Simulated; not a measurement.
# YAg, r2SCAN: a self-consistent calculation at fixed positions

Program: an electronic-structure code (development build), plane waves with its own PAW datasets. The cell is a known structure type with other elements put in, at an estimated volume. It was generated, and needn't be a real material.

## Input

Lengths are in Å, energies in eV and positions fractional. Keys for the starting density, mixing and convergence are left out.

```yaml
crystal:
  lattice:
    - [0.0, 2.914227, 2.914227]
    - [2.914227, 0.0, 2.914227]
    - [2.914227, 2.914227, 0.0]
  atoms:
    - { symbol: "Y", position: [0.0, 0.0, 0.0] }
    - { symbol: Ag, position: [0.25, 0.25, 0.25] }
kpoints:
  mp_grid: { grid: [5, 5, 5], shift: [0.0, 0.0, 0.0] }
magnetization:
  spin_polarized: false
scf:
  occupations: { method: cold, width: 0.1756 }
  lower_state_search: "off"
hamiltonian:
  pseudopotentials: { kind: paw }
  xc: r2scan
basis:
  ecutwfc: 500
```

## Result

- Free energy: -11461.4826 eV per cell, -5730.7413 eV per atom (its zero depends on the PAW datasets)
- Energy extrapolated to zero smearing: -11461.4833 eV per cell
- Valence electrons: 30
- k-points at the start of the run: 10
- Spin: not polarised

Electrons near each atom are the smooth valence density's integral over a sphere (radii in Å: Y 1.40, Ag 1.40). The spheres may overlap, only waves up to 11 Å⁻¹ are summed, and the values aren't ionic charges.

| Atom | Electrons |
|---|---|
| Y 1 | 9.21 |
| Ag 2 | 18.56 |

Long-wave Fourier components of the smooth valence density, as the integral over the cell of the density times exp(-iG·r), in electrons:

| h k l | d, Å | Re | Im |
|---|---|---|---|
| 0 0 1 | 3.365 | 5.85 | -13.6 |
| 0 1 0 | 3.365 | 5.85 | -13.6 |
| 1 0 0 | 3.365 | 5.85 | -13.6 |
| 1 1 1 | 3.365 | 5.85 | 13.6 |
| 0 1 1 | 2.914 | -7.22 | 0.00 |
| 1 0 1 | 2.914 | -7.22 | 0.00 |
| 1 1 0 | 2.914 | -7.22 | 0.00 |
| 0 1 -1 | 2.061 | 11.7 | 0.00 |
| 1 0 -1 | 2.061 | 11.7 | 0.00 |
| 1 1 2 | 2.061 | 11.7 | 0.00 |
| 1 -1 0 | 2.061 | 11.7 | 0.00 |
| 1 2 1 | 2.061 | 11.7 | 0.00 |
| 2 1 1 | 2.061 | 11.7 | 0.00 |
| 1 1 -1 | 1.757 | 2.07 | -6.78 |

This state isn't known to be the ground state.
